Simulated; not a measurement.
# As2K6, r2SCAN: a self-consistent calculation at fixed positions

Program: an electronic-structure code (development build), plane waves with its own PAW datasets. The cell matches entry 1010297 of the Crystallography Open Database, at 0.976 times its volume per atom.

## Input

Lengths are in Å, energies in eV and positions fractional. Keys for the starting density, mixing and convergence are left out.

```yaml
crystal:
  lattice:
    - [5.73572375, 0.0, 0.0]
    - [-2.86786188, 4.96728358, 0.0]
    - [0.0, 0.0, 10.1401882]
  atoms:
    - { symbol: As, position: [0.3333, 0.6667, 0.25] }
    - { symbol: As, position: [0.6666, 0.3333, 0.75] }
    - { symbol: K, position: [0.0, 0.0, 0.25] }
    - { symbol: K, position: [0.0, 0.0, 0.75] }
    - { symbol: K, position: [0.3333, 0.6667, 0.583] }
    - { symbol: K, position: [0.6666, 0.3333, 0.083] }
    - { symbol: K, position: [0.3333, 0.6667, 0.917] }
    - { symbol: K, position: [0.6667, 0.3334, 0.417] }
kpoints:
  mp_grid: { grid: [4, 4, 2], shift: [0.0, 0.0, 0.5] }
magnetization:
  spin_polarized: false
scf:
  occupations: { method: fermi_dirac, width: 0.0712 }
  lower_state_search: "off"
hamiltonian:
  pseudopotentials: { kind: paw }
  xc: r2scan
basis:
  ecutwfc: 500
```

## Result

- Free energy: -18987.7313 eV per cell, -2373.4664 eV per atom (its zero depends on the PAW datasets)
- Energy extrapolated to zero smearing: -18987.7311 eV per cell
- Valence electrons: 84
- k-points at the start of the run: 16
- Spin: not polarised

Electrons near each atom are the smooth valence density's integral over a sphere (radii in Å: As 1.40, K 1.40). The spheres may overlap, only waves up to 11 Å⁻¹ are summed, and the values aren't ionic charges.

| Atom | Electrons |
|---|---|
| As 1 | 13.94 |
| As 2 | 13.94 |
| K 3 | 7.87 |
| K 4 | 7.87 |
| K 5 | 7.85 |
| K 6 | 7.85 |
| K 7 | 7.85 |
| K 8 | 7.85 |

Long-wave Fourier components of the smooth valence density, as its integral over the cell times exp(-iG·r), in electrons:

| h k l | d, Å | Re | Im |
|---|---|---|---|
| 0 0 2 | 5.070 | -26.6 | 0.00 |
| 0 1 0 | 4.967 | -13.2 | 0.00 |
| 1 -1 0 | 4.967 | -13.2 | -0.01 |
| 1 0 0 | 4.967 | -13.2 | -0.01 |
| 0 1 1 | 4.461 | 10.5 | 0.00 |
| 0 1 -1 | 4.461 | -10.5 | 0.00 |
| 1 -1 1 | 4.461 | 10.5 | 0.00 |
| 1 -1 -1 | 4.461 | -10.5 | 0.00 |
| 1 0 1 | 4.461 | -10.5 | -0.01 |
| 1 0 -1 | 4.461 | 10.5 | 0.00 |
| 0 1 2 | 3.548 | -6.21 | 0.00 |
| 0 1 -2 | 3.548 | -6.21 | 0.00 |
| 1 -1 2 | 3.548 | -6.20 | 0.00 |
| 1 -1 -2 | 3.548 | -6.20 | 0.00 |

This state isn't known to be the ground state.
